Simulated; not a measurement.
# SiK2F6, a composed functional: a self-consistent calculation at fixed positions

Program: an electronic-structure code (development build), plane waves with its own PAW datasets. The cell is a known structure type with other elements put in, at an estimated volume. It was generated, and needn't be a real material.

## Input

Lengths are in Å, energies in eV and positions fractional. Keys for the starting density, mixing and convergence are left out.

```yaml
crystal:
  lattice:
    - [0.0, 4.206687, 4.206687]
    - [4.206687, 0.0, 4.206687]
    - [4.206687, 4.206687, 0.0]
  atoms:
    - { symbol: Si, position: [0.0, 0.0, 0.0] }
    - { symbol: K, position: [0.25, 0.25, 0.25] }
    - { symbol: K, position: [0.75, 0.75, 0.75] }
    - { symbol: F, position: [0.79, 0.21, 0.21] }
    - { symbol: F, position: [0.21, 0.79, 0.21] }
    - { symbol: F, position: [0.21, 0.79, 0.79] }
    - { symbol: F, position: [0.79, 0.21, 0.79] }
    - { symbol: F, position: [0.21, 0.21, 0.79] }
    - { symbol: F, position: [0.79, 0.79, 0.21] }
kpoints:
  mp_grid: { grid: [4, 4, 4], shift: [0.0, 0.0, 0.0] }
magnetization:
  spin_polarized: false
scf:
  occupations: { method: fermi_dirac, width: 0.0412 }
  lower_state_search: "off"
hamiltonian:
  pseudopotentials: { kind: paw }
  xc: { exchange: r2scan, correlation: pbesol }
basis:
  ecutwfc: 500
```

## Result

- Free energy: -8613.5795 eV per cell, -957.0644 eV per atom (its zero depends on the PAW datasets)
- Energy extrapolated to zero smearing: -8613.5795 eV per cell
- Valence electrons: 64
- k-points at the start of the run: 8
- Spin: not polarised

Electrons near each atom are the smooth valence density's integral over a sphere (radii in Å: Si 1.40, K 1.40, F 0.96). The spheres may overlap, only waves up to 11 Å⁻¹ are summed, and the values aren't ionic charges.

| Atom | Electrons |
|---|---|
| Si 1 | 6.29 |
| K 2 | 7.79 |
| K 3 | 7.79 |
| F 4 | 6.80 |
| F 5 | 6.80 |
| F 6 | 6.80 |
| F 7 | 6.80 |
| F 8 | 6.80 |
| F 9 | 6.80 |

Long-wave Fourier components of the smooth valence density, as its integral over the cell times exp(-iG·r), in electrons:

| h k l | d, Å | Re | Im |
|---|---|---|---|
| 0 0 1 | 4.857 | 11.7 | 0.00 |
| 0 1 0 | 4.857 | 11.7 | 0.00 |
| 1 0 0 | 4.857 | 11.7 | 0.00 |
| 1 1 1 | 4.857 | 11.7 | 0.00 |
| 0 1 1 | 4.207 | 3.04 | 0.00 |
| 1 0 1 | 4.207 | 3.04 | 0.00 |
| 1 1 0 | 4.207 | 3.04 | 0.00 |
| 0 1 -1 | 2.975 | 2.52 | 0.00 |
| 1 0 -1 | 2.975 | 2.52 | 0.00 |
| 1 1 2 | 2.975 | 2.52 | 0.00 |
| 1 -1 0 | 2.975 | 2.52 | 0.00 |
| 1 2 1 | 2.975 | 2.52 | 0.00 |
| 2 1 1 | 2.975 | 2.52 | 0.00 |
| 0 1 2 | 2.537 | -1.47 | 0.00 |

This state isn't known to be the ground state.
